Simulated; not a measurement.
# F3CaMn, PBE0: a self-consistent calculation at fixed positions

Program: an electronic-structure code (development build), plane waves with its own PAW datasets. The cell is a known structure type with other elements put in, then strained and with its atoms displaced. It was generated, and needn't be a real material.

## Input

Lengths are in Å, energies in eV and positions fractional. Keys for the starting density, mixing and convergence are left out.

```yaml
crystal:
  lattice:
    - [3.888781, -0.074226, -0.09019]
    - [-0.074226, 3.979998, 0.035196]
    - [-0.09019, 0.035196, 3.840496]
  atoms:
    - { symbol: F, position: [0.463389, 0.002012, 0.988551], spin: 0.0 }
    - { symbol: F, position: [0.977817, 0.479558, 0.976415], spin: 0.0 }
    - { symbol: F, position: [0.98558, 0.973089, 0.490227], spin: 0.0 }
    - { symbol: Ca, position: [0.477229, 0.479492, 0.522129], spin: 0.0 }
    - { symbol: Mn, position: [0.038937, 0.961127, 0.008427], spin: 4.5 }
kpoints:
  mp_grid: { grid: [3, 3, 3], shift: [0, 0, 0] }
magnetization:
  spin_polarized: true
scf:
  occupations: { method: fermi_dirac }
hamiltonian:
  pseudopotentials: { kind: paw }
  xc: pbe0
basis:
  ecutwfc: 420
```

## Result

The hybrid ran on the mesh above. Its free energy and density were then corrected to a 5×5×5 mesh, by adding the change that a PBE run showed between the two meshes.

- Free energy: -8142.2070 eV per cell, -1628.4414 eV per atom (its zero depends on the PAW datasets)
- Valence electrons: 46
- k-points at the start of the run: 14
- Spin: collinear
- Total spin moment of the cell: about 4.4 μB

Electrons near each atom are the smooth valence density's integral over a sphere (radii in Å: F 0.96, Ca 1.40, Mn 1.40). The spheres may overlap, only waves up to 11 Å⁻¹ are summed, and the values aren't ionic charges. The spin moments are the program's own, from other spheres that don't overlap.

| Atom | Electrons | Spin moment, μB |
|---|---|---|
| F 1 | 6.93 | 0.10 |
| F 2 | 6.81 | 0.07 |
| F 3 | 6.84 | 0.09 |
| Ca 4 | 8.45 | -0.18 |
| Mn 5 | 15.87 | 3.55 |

Long-wave Fourier components of the smooth valence density, as its integral over the cell times exp(-iG·r), in electrons:

| h k l | d, Å | Re | Im |
|---|---|---|---|
| 0 1 0 | 3.977 | 10.8 | 2.16 |
| 1 0 0 | 3.884 | 10.9 | -3.80 |
| 0 0 1 | 3.837 | 11.1 | 1.26 |
| 1 -1 0 | 2.832 | 9.09 | -6.41 |
| 1 0 -1 | 2.795 | 9.61 | -1.47 |
| 0 1 1 | 2.785 | 10.1 | -0.50 |
| 0 1 -1 | 2.739 | 9.15 | 3.36 |
| 1 1 0 | 2.729 | 9.80 | 0.23 |
| 1 0 1 | 2.669 | 9.21 | -3.68 |
| 1 -1 -1 | 2.330 | -10.1 | -3.88 |
| 1 1 -1 | 2.246 | -8.68 | -3.31 |
| 1 -1 1 | 2.230 | -10.0 | -5.88 |
| 1 1 1 | 2.202 | -8.17 | -5.46 |
| 0 2 0 | 1.989 | 21.9 | 6.74 |

This state isn't known to be the ground state.
